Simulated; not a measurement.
# As2Si2O8Ag4, r2SCAN: a self-consistent calculation at fixed positions

Program: an electronic-structure code (development build), plane waves with its own PAW datasets. The cell is a known structure type with other elements put in, at an estimated volume. It was generated, and needn't be a real material.

## Input

Lengths are in Å, energies in eV and positions fractional. Keys for the starting density, mixing and convergence are left out.

```yaml
crystal:
  lattice:
    - [7.086404, 0.0, 0.0]
    - [0.0, 5.585934, 0.0]
    - [0.042103, 0.0, 5.507725]
  atoms:
    - { symbol: As, position: [0.0, 0.192, 0.001] }
    - { symbol: As, position: [0.5, 0.808, 0.501] }
    - { symbol: Si, position: [0.252, 0.698, 0.022] }
    - { symbol: Si, position: [0.752, 0.302, 0.522] }
    - { symbol: O, position: [0.712, 0.587, 0.429] }
    - { symbol: O, position: [0.212, 0.413, 0.929] }
    - { symbol: Ag, position: [0.5, 0.198, 0.001] }
    - { symbol: Ag, position: [0.0, 0.802, 0.501] }
    - { symbol: O, position: [0.299, 0.705, 0.303] }
    - { symbol: O, position: [0.799, 0.295, 0.803] }
    - { symbol: Ag, position: [0.75, 0.7, 0.0] }
    - { symbol: Ag, position: [0.25, 0.3, 0.5] }
    - { symbol: O, position: [0.95, 0.212, 0.352] }
    - { symbol: O, position: [0.45, 0.788, 0.852] }
    - { symbol: O, position: [0.566, 0.15, 0.44] }
    - { symbol: O, position: [0.066, 0.85, 0.94] }
kpoints:
  mp_grid: { grid: [3, 3, 3], shift: [0.0, 0.0, 0.0] }
magnetization:
  spin_polarized: false
scf:
  occupations: { method: fermi_dirac, width: 0.0207 }
  lower_state_search: "off"
hamiltonian:
  pseudopotentials: { kind: paw }
  xc: r2scan
basis:
  ecutwfc: 500
```

## Result

- Free energy: -45966.2068 eV per cell, -2872.8879 eV per atom (its zero depends on the PAW datasets)
- Energy extrapolated to zero smearing: -45966.2039 eV per cell
- Valence electrons: 162
- k-points at the start of the run: 10
- Spin: not polarised

Electrons near each atom are the smooth valence density's integral over a sphere (radii in Å: As 1.40, Si 1.40, O 0.95, Ag 1.40). The spheres may overlap, only waves up to 11 Å⁻¹ are summed, and the values aren't ionic charges.

| Atom | Electrons |
|---|---|
| As 1 | 14.38 |
| As 2 | 14.38 |
| Si 3 | 6.64 |
| Si 4 | 6.64 |
| O 5 | 5.80 |
| O 6 | 5.80 |
| Ag 7 | 17.92 |
| Ag 8 | 17.92 |
| O 9 | 5.91 |
| O 10 | 5.91 |
| Ag 11 | 17.93 |
| Ag 12 | 17.93 |
| O 13 | 5.77 |
| O 14 | 5.77 |
| O 15 | 5.84 |
| O 16 | 5.84 |

Long-wave Fourier components of the smooth valence density, as its integral over the cell times exp(-iG·r), in electrons:

| h k l | d, Å | Re | Im |
|---|---|---|---|
| 0 1 0 | 5.586 | 4.50 | 0.00 |
| 1 1 0 | 4.387 | -14.8 | 0.80 |
| 1 -1 0 | 4.387 | 14.8 | -0.80 |
| 1 0 1 | 4.365 | -2.32 | 14.9 |
| 1 0 -1 | 4.333 | 0.42 | 15.5 |
| 0 1 1 | 3.922 | 0.67 | -12.4 |
| 0 1 -1 | 3.922 | -0.67 | -12.4 |
| 2 0 0 | 3.543 | 16.8 | -0.32 |
| 1 1 1 | 3.439 | 0.80 | -5.29 |
| 1 -1 1 | 3.439 | 0.80 | -5.29 |
| 1 1 -1 | 3.424 | -0.26 | -2.38 |
| 1 -1 -1 | 3.424 | -0.26 | -2.38 |
| 2 1 0 | 2.992 | 37.7 | -0.59 |
| 2 -1 0 | 2.992 | 37.7 | -0.59 |

This state isn't known to be the ground state.
